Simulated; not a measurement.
# N4Ga2, PBE with spin-orbit coupling: a self-consistent calculation at fixed positions

Program: an electronic-structure code (development build), plane waves with its own PAW datasets. The cell is a known structure type with other elements put in, then strained and with its atoms displaced. It was generated, and needn't be a real material.

## Input

Lengths are in Å, energies in eV and positions fractional. Keys for the starting density, mixing and convergence are left out.

```yaml
crystal:
  lattice:
    - [4.102296, 0.002981, -0.012606]
    - [2.048031, -4.286817, 0.000907]
    - [0.012059, 0.006595, -3.929803]
  atoms:
    - { symbol: "N", position: [0.411038, 0.171974, 0.741014] }
    - { symbol: "N", position: [0.604873, 0.798265, 0.249587] }
    - { symbol: Ga, position: [0.085442, 0.822466, 0.75592] }
    - { symbol: Ga, position: [0.902255, 0.156056, 0.255972] }
    - { symbol: "N", position: [0.746982, 0.492965, 0.745965] }
    - { symbol: "N", position: [0.238719, 0.519497, 0.232716] }
kpoints:
  mp_grid: { grid: [5, 4, 5], shift: [0.5, 0.5, 0.5] }
magnetization:
  noncollinear: true
  spin_orbit: true
scf:
  occupations: { method: fermi_dirac }
hamiltonian:
  pseudopotentials: { kind: paw_fr }
  xc: pbe
basis:
  ecutwfc: 420
```

## Result

- Free energy: -9086.8684 eV per cell, -1514.4781 eV per atom (its zero depends on the PAW datasets)
- Energy extrapolated to zero smearing: -9086.7829 eV per cell
- Valence electrons: 46
- k-points at the start of the run: 50
- Spin: spinor wavefunctions, with every site's spin moment under 0.01 μB

Electrons near each atom are the smooth valence density's integral over a sphere (radii in Å: N 1.02, Ga 1.40). The spheres may overlap, only waves up to 11 Å⁻¹ are summed, and the values aren't ionic charges.

| Atom | Electrons |
|---|---|
| N 1 | 4.23 |
| N 2 | 4.23 |
| Ga 3 | 11.86 |
| Ga 4 | 11.79 |
| N 5 | 4.31 |
| N 6 | 4.32 |

Long-wave Fourier components of the smooth valence density, as its integral over the cell times exp(-iG·r), in electrons:

| h k l | d, Å | Re | Im |
|---|---|---|---|
| 0 1 0 | 4.288 | 5.52 | 1.31 |
| 0 0 1 | 3.930 | 0.11 | 0.05 |
| 1 0 0 | 3.703 | 10.7 | 0.94 |
| 1 1 0 | 3.699 | 11.7 | 1.62 |
| 0 1 -1 | 2.902 | 8.53 | 1.32 |
| 0 1 1 | 2.892 | -9.27 | 0.26 |
| 1 0 1 | 2.704 | 6.81 | -0.72 |
| 1 1 1 | 2.699 | -4.75 | -0.32 |
| 1 1 -1 | 2.688 | 4.98 | 1.50 |
| 1 0 -1 | 2.686 | -6.44 | -0.58 |
| 1 -1 0 | 2.347 | -0.30 | -0.16 |
| 1 2 0 | 2.344 | 0.92 | 0.30 |
| 0 2 0 | 2.144 | -5.85 | -1.89 |
| 2 1 0 | 2.051 | 22.0 | 2.22 |

A later search on this cell and these settings reached a state 3.5 meV per atom lower, so the state above isn't the ground state.
